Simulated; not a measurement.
# AgMn, HSE06: a self-consistent calculation at fixed positions

Program: an electronic-structure code (development build), plane waves with its own PAW datasets. The system is an isolated atom, molecule or cluster in a periodic box.

## Input

Lengths are in Å, energies in eV and positions fractional. Keys for the starting density, mixing and convergence are left out.

```yaml
crystal:
  lattice:
    - [12.644704, 0.0, 0.0]
    - [0.0, 12.644704, 0.0]
    - [0.0, 0.0, 12.644704]
  atoms:
    - { symbol: Ag, position: [0.5, 0.5, 0.376569802], spin: 1.0 }
    - { symbol: Mn, position: [0.5, 0.5, 0.623430198], spin: 5.0 }
kpoints:
  mp_grid: { grid: [1, 1, 1], shift: [0, 0, 0] }
magnetization:
  spin_polarized: true
scf:
  occupations: { method: fermi_dirac, width: 0.0165 }
hamiltonian:
  pseudopotentials: { kind: paw }
  xc: hse06
basis:
  ecutwfc: 420
```

## Result

- Free energy: -11487.6760 eV per cell, -5743.8380 eV per atom (its zero depends on the PAW datasets)
- Energy extrapolated to zero smearing: -11487.6760 eV per cell
- Valence electrons: 34
- k-points at the start of the run: 1
- Spin: collinear
- Total spin moment of the cell: about 6.0 μB

Electrons near each atom are the smooth valence density's integral over a sphere (radii in Å: Ag 1.40, Mn 1.40). The spheres may overlap, only waves up to 11 Å⁻¹ are summed, and the values aren't ionic charges. The spin moments are the program's own, from other spheres that don't overlap.

| Atom | Electrons | Spin moment, μB |
|---|---|---|
| Ag 1 | 17.87 | 0.20 |
| Mn 2 | 13.50 | 5.04 |

Long-wave Fourier components of the smooth valence density, as its integral over the cell times exp(-iG·r), in electrons:

| h k l | d, Å | Re | Im |
|---|---|---|---|
| 0 0 1 | 12.645 | -23.6 | -2.94 |
| 0 1 0 | 12.645 | -33.1 | 0.00 |
| 1 0 0 | 12.645 | -33.1 | 0.00 |
| 0 1 1 | 8.941 | 23.0 | 2.85 |
| 0 1 -1 | 8.941 | 23.0 | -2.85 |
| 1 0 1 | 8.941 | 23.0 | 2.85 |
| 1 0 -1 | 8.941 | 23.0 | -2.85 |
| 1 1 0 | 8.941 | 32.2 | 0.00 |
| 1 -1 0 | 8.941 | 32.2 | 0.00 |
| 1 1 1 | 7.300 | -22.4 | -2.76 |
| 1 1 -1 | 7.300 | -22.4 | 2.76 |
| 1 -1 1 | 7.300 | -22.4 | -2.76 |
| 1 -1 -1 | 7.300 | -22.4 | 2.76 |
| 0 0 2 | 6.322 | 0.76 | 4.00 |

This state isn't known to be the ground state.
